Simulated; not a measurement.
# As2I2Fe2Se4, r2SCAN: a self-consistent calculation at fixed positions

Program: an electronic-structure code (development build), plane waves with its own PAW datasets. The cell is a crystal's, with a point defect. It was generated, and needn't be a real material.

## Input

Lengths are in Å, energies in eV and positions fractional. Keys for the starting density, mixing and convergence are left out.

```yaml
crystal:
  lattice:
    - [-0.001063, 3.849646, -0.024134]
    - [6.346767, -1.926555, -0.029788]
    - [0.207934, 0.058636, -9.387118]
  atoms:
    - { symbol: As, position: [0.320903, 0.603198, 0.324419] }
    - { symbol: As, position: [0.729682, 0.42796, 0.695537] }
    - { symbol: I, position: [0.99896, 0.997712, 0.504839] }
    - { symbol: Fe, position: [0.012799, 0.985685, 0.009267] }
    - { symbol: I, position: [0.402793, 0.730887, 0.921775] }
    - { symbol: Fe, position: [0.655715, 0.284589, 0.072264] }
    - { symbol: Se, position: [0.916589, 0.842787, 0.263111] }
    - { symbol: Se, position: [0.079599, 0.170831, 0.742421] }
    - { symbol: Se, position: [0.367901, 0.715946, 0.559243] }
    - { symbol: Se, position: [0.602118, 0.274928, 0.458207] }
kpoints:
  mp_grid: { grid: [5, 3, 2], shift: [0.0, 0.5, 0.0] }
magnetization:
  spin_polarized: false
scf:
  occupations: { method: methfessel_paxton, width: 0.0489 }
  lower_state_search: "off"
hamiltonian:
  pseudopotentials: { kind: paw }
  xc: r2scan
total_charge: 1
basis:
  ecutwfc: 500
```

## Result

- Free energy: -55667.6251 eV per cell, -5566.7625 eV per atom (its zero depends on the PAW datasets)
- Energy extrapolated to zero smearing: -55667.6256 eV per cell
- Valence electrons: 159
- k-points at the start of the run: 16
- Spin: not polarised

Electrons near each atom are the smooth valence density's integral over a sphere (radii in Å: As 1.40, I 1.40, Fe 1.40, Se 1.40). The spheres may overlap, only waves up to 11 Å⁻¹ are summed, and the values aren't ionic charges.

| Atom | Electrons |
|---|---|
| As 1 | 13.97 |
| As 2 | 13.86 |
| I 3 | 15.32 |
| Fe 4 | 15.28 |
| I 5 | 15.07 |
| Fe 6 | 14.79 |
| Se 7 | 15.14 |
| Se 8 | 15.08 |
| Se 9 | 15.16 |
| Se 10 | 15.11 |

Long-wave Fourier components of the smooth valence density, as its integral over the cell times exp(-iG·r), in electrons:

| h k l | d, Å | Re | Im |
|---|---|---|---|
| 0 0 1 | 9.385 | -14.7 | 2.72 |
| 0 1 0 | 6.344 | 11.2 | 3.42 |
| 0 1 1 | 5.327 | 23.3 | -3.50 |
| 0 1 -1 | 5.187 | -6.28 | 2.71 |
| 0 0 2 | 4.692 | 20.7 | -1.32 |
| 0 1 2 | 3.825 | 2.54 | -1.82 |
| 0 1 -2 | 3.722 | 35.4 | -0.29 |
| 1 -1 0 | 3.684 | 12.4 | -0.10 |
| 1 0 0 | 3.683 | 4.51 | 2.16 |
| 1 0 1 | 3.452 | 9.56 | 4.93 |
| 1 -1 1 | 3.434 | -6.13 | -3.36 |
| 1 -1 -1 | 3.425 | 8.41 | 0.93 |
| 1 0 -1 | 3.405 | -0.42 | 3.34 |
| 0 2 0 | 3.172 | -21.2 | 2.57 |

This state isn't known to be the ground state.
